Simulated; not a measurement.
# Hf2Ga2O7, a composed functional: a self-consistent calculation at fixed positions

Program: an electronic-structure code (development build), plane waves with its own PAW datasets. The cell is a known structure type with other elements put in, at an estimated volume. It was generated, and needn't be a real material.

## Input

Lengths are in Å, energies in eV and positions fractional. Keys for the starting density, mixing and convergence are left out.

```yaml
crystal:
  lattice:
    - [3.390609, 4.423736, 0.0]
    - [3.390609, -4.423736, 0.0]
    - [0.946489, 0.0, -4.560808]
  atoms:
    - { symbol: Hf, position: [0.30629, 0.69371, 0.0] }
    - { symbol: Hf, position: [0.69371, 0.30629, 0.0] }
    - { symbol: Ga, position: [0.21793, 0.21793, 0.58666] }
    - { symbol: Ga, position: [0.78207, 0.78207, 0.41334] }
    - { symbol: O, position: [0.0, 0.0, 0.5] }
    - { symbol: O, position: [0.3796, 0.3796, 0.2845] }
    - { symbol: O, position: [0.6204, 0.6204, 0.7155] }
    - { symbol: O, position: [0.38517, 0.08623, 0.7777] }
    - { symbol: O, position: [0.91377, 0.61483, 0.2223] }
    - { symbol: O, position: [0.61483, 0.91377, 0.2223] }
    - { symbol: O, position: [0.08623, 0.38517, 0.7777] }
kpoints:
  mp_grid: { grid: [4, 4, 4], shift: [0.5, 0.5, 0.5] }
magnetization:
  spin_polarized: false
scf:
  occupations: { method: fermi_dirac }
  lower_state_search: "off"
hamiltonian:
  pseudopotentials: { kind: paw }
  xc: { exchange: { rpw86: 0.55, slater: 0.45 }, correlation: pbesol }
basis:
  ecutwfc: 420
```

## Result

- Free energy: -42709.1574 eV per cell, -3882.6507 eV per atom (its zero depends on the PAW datasets)
- Energy extrapolated to zero smearing: -42709.1574 eV per cell
- Valence electrons: 120
- k-points at the start of the run: 20
- Spin: not polarised

Electrons near each atom are the smooth valence density's integral over a sphere (radii in Å: Hf 1.40, Ga 1.40, O 0.95). The spheres may overlap, only waves up to 11 Å⁻¹ are summed, and the values aren't ionic charges.

| Atom | Electrons |
|---|---|
| Hf 1 | 23.77 |
| Hf 2 | 23.77 |
| Ga 3 | 16.56 |
| Ga 4 | 16.56 |
| O 5 | 6.06 |
| O 6 | 5.89 |
| O 7 | 5.89 |
| O 8 | 5.86 |
| O 9 | 5.86 |
| O 10 | 5.86 |
| O 11 | 5.86 |

Long-wave Fourier components of the smooth valence density, as its integral over the cell times exp(-iG·r), in electrons:

| h k l | d, Å | Re | Im |
|---|---|---|---|
| 0 1 0 | 5.311 | -12.1 | 0.00 |
| 1 0 0 | 5.311 | -12.1 | 0.00 |
| 0 0 1 | 4.561 | 19.9 | 0.00 |
| 1 -1 0 | 4.424 | -0.75 | 0.00 |
| 0 1 1 | 3.777 | -5.31 | 0.00 |
| 1 0 1 | 3.777 | -5.31 | 0.00 |
| 1 1 0 | 3.320 | 5.62 | 0.00 |
| 0 1 -1 | 3.212 | -32.8 | 0.00 |
| 1 0 -1 | 3.212 | -32.8 | 0.00 |
| 1 -1 1 | 3.175 | -50.7 | 0.00 |
| 1 -1 -1 | 3.175 | -50.7 | 0.00 |
| 1 1 1 | 2.989 | 56.3 | 0.00 |
| 1 -2 0 | 2.695 | 28.1 | 0.00 |
| 2 -1 0 | 2.695 | 28.1 | 0.00 |

This state isn't known to be the ground state.
